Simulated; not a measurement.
# Sb4Ti2, a composed functional: a self-consistent calculation at fixed positions

Program: an electronic-structure code (development build), plane waves with its own PAW datasets. The cell is strained, with displaced atoms. It was generated, and needn't be a real material.

## Input

Lengths are in Å, energies in eV and positions fractional. Keys for the starting density, mixing and convergence are left out.

```yaml
crystal:
  lattice:
    - [-3.185768, 3.333591, 2.864769]
    - [3.238754, -3.344012, 2.93741]
    - [3.263704, 3.421948, -2.876708]
  atoms:
    - { symbol: Sb, position: [0.60632, 0.159094, 0.73485] }
    - { symbol: Sb, position: [0.184409, 0.334785, 0.465529] }
    - { symbol: Sb, position: [0.362894, 0.792568, 0.19268] }
    - { symbol: Sb, position: [0.802167, 0.706864, 0.569888] }
    - { symbol: Ti, position: [0.16265, 0.202867, 0.921485] }
    - { symbol: Ti, position: [0.741259, 0.787621, 0.988357] }
kpoints:
  mp_grid: { grid: [3, 3, 2], shift: [0, 0, 0] }
magnetization:
  spin_polarized: false
scf:
  occupations: { method: fermi_dirac }
hamiltonian:
  pseudopotentials: { kind: paw }
  xc:
    exchange: hjs_pbesol
    correlation: pbesol
    exx: { coeff: 0.272, omega: 0.238 }
basis:
  ecutwfc: 420
```

## Result

The hybrid ran on the mesh above. Its free energy and density were then corrected to a 4×4×4 mesh, by adding the change that a PBEsol run showed between the two meshes.

- Free energy: -30702.0547 eV per cell, -5117.0091 eV per atom (its zero depends on the PAW datasets)
- Valence electrons: 84
- k-points at the start of the run: 10
- Spin: not polarised

Electrons near each atom are the smooth valence density's integral over a sphere (radii in Å: Sb 1.40, Ti 1.40). The spheres may overlap, only waves up to 11 Å⁻¹ are summed, and the values aren't ionic charges.

| Atom | Electrons |
|---|---|
| Sb 1 | 13.28 |
| Sb 2 | 13.23 |
| Sb 3 | 13.33 |
| Sb 4 | 13.54 |
| Ti 5 | 11.25 |
| Ti 6 | 11.22 |

Long-wave Fourier components of the smooth valence density, as its integral over the cell times exp(-iG·r), in electrons:

| h k l | d, Å | Re | Im |
|---|---|---|---|
| 0 0 1 | 4.740 | -1.11 | 8.46 |
| 1 -1 0 | 4.629 | 13.1 | 9.20 |
| 0 1 -1 | 4.409 | -3.08 | 0.88 |
| 1 0 0 | 4.392 | -3.68 | 0.15 |
| 0 1 0 | 4.369 | 5.27 | 2.75 |
| 1 0 -1 | 4.289 | 12.9 | -1.93 |
| 1 -1 1 | 3.377 | 9.31 | 8.78 |
| 1 -1 -1 | 3.250 | -10.4 | -2.37 |
| 1 1 -1 | 2.901 | 19.6 | 0.06 |
| 1 0 1 | 2.689 | -17.4 | 0.03 |
| 0 1 -2 | 2.677 | -25.3 | 2.78 |
| 1 -2 1 | 2.655 | 32.3 | 3.82 |
| 0 1 1 | 2.650 | 20.9 | 7.30 |
| 2 -1 0 | 2.630 | 31.2 | 5.28 |

This state isn't known to be the ground state.
